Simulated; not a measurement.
# Pt4As4Hg, PBE with spin-orbit coupling: a self-consistent calculation at fixed positions

Program: an electronic-structure code (development build), plane waves with its own PAW datasets. The cell is a crystal's, with a point defect. It was generated, and needn't be a real material.

## Input

Lengths are in Å, energies in eV and positions fractional. Keys for the starting density, mixing and convergence are left out.

```yaml
crystal:
  lattice:
    - [5.983776, 0.02882, 0.082789]
    - [0.018359, 3.930622, -0.063788]
    - [0.088387, -0.106907, 6.556955]
  atoms:
    - { symbol: Pt, position: [0.073892, 0.294979, 0.211876] }
    - { symbol: Pt, position: [0.461086, 0.747147, 0.72049] }
    - { symbol: Pt, position: [0.554225, 0.264523, 0.259604] }
    - { symbol: Pt, position: [0.970437, 0.749052, 0.788083] }
    - { symbol: As, position: [0.215056, 0.21943, 0.575493] }
    - { symbol: As, position: [0.310472, 0.789102, 0.088429] }
    - { symbol: As, position: [0.683154, 0.237553, 0.874474] }
    - { symbol: As, position: [0.806006, 0.782347, 0.426462] }
    - { symbol: Hg, position: [0.806114, 0.253081, 0.590733] }
kpoints:
  mp_grid: { grid: [3, 5, 3], shift: [0.0, 0.0, 0.0] }
magnetization:
  noncollinear: true
  spin_orbit: true
scf:
  occupations: { method: fermi_dirac, width: 0.0223 }
hamiltonian:
  pseudopotentials: { kind: paw_fr }
  xc: pbe
basis:
  ecutwfc: 420
```

## Result

- Free energy: -83500.1678 eV per cell, -9277.7964 eV per atom (its zero depends on the PAW datasets)
- Energy extrapolated to zero smearing: -83500.1656 eV per cell
- Valence electrons: 152
- k-points at the start of the run: 23
- Spin: spinor wavefunctions, with every site's spin moment under 0.01 μB

Electrons near each atom are the smooth valence density's integral over a sphere (radii in Å: Pt 1.40, As 1.40, Hg 1.40). The spheres may overlap, only waves up to 11 Å⁻¹ are summed, and the values aren't ionic charges.

| Atom | Electrons |
|---|---|
| Pt 1 | 16.97 |
| Pt 2 | 17.12 |
| Pt 3 | 17.00 |
| Pt 4 | 17.18 |
| As 5 | 14.20 |
| As 6 | 14.13 |
| As 7 | 15.18 |
| As 8 | 14.87 |
| Hg 9 | 20.09 |

Long-wave Fourier components of the smooth valence density, as its integral over the cell times exp(-iG·r), in electrons:

| h k l | d, Å | Re | Im |
|---|---|---|---|
| 0 0 1 | 6.553 | -14.4 | 12.0 |
| 1 0 0 | 5.982 | 2.57 | 13.0 |
| 1 0 1 | 4.480 | -20.4 | -12.2 |
| 1 0 -1 | 4.358 | 3.43 | -16.4 |
| 0 1 0 | 3.929 | 2.78 | -14.6 |
| 0 1 -1 | 3.419 | 15.3 | 8.20 |
| 0 1 1 | 3.322 | -17.7 | 14.2 |
| 1 1 0 | 3.299 | 9.30 | -2.30 |
| 0 0 2 | 3.276 | -20.7 | -13.9 |
| 1 -1 0 | 3.269 | -13.2 | 1.00 |
| 2 0 0 | 2.991 | -5.45 | 3.17 |
| 1 -1 1 | 2.976 | -21.3 | -12.2 |
| 1 1 -1 | 2.962 | 13.8 | -8.17 |
| 1 1 1 | 2.932 | 18.0 | 13.9 |

This state isn't known to be the ground state.
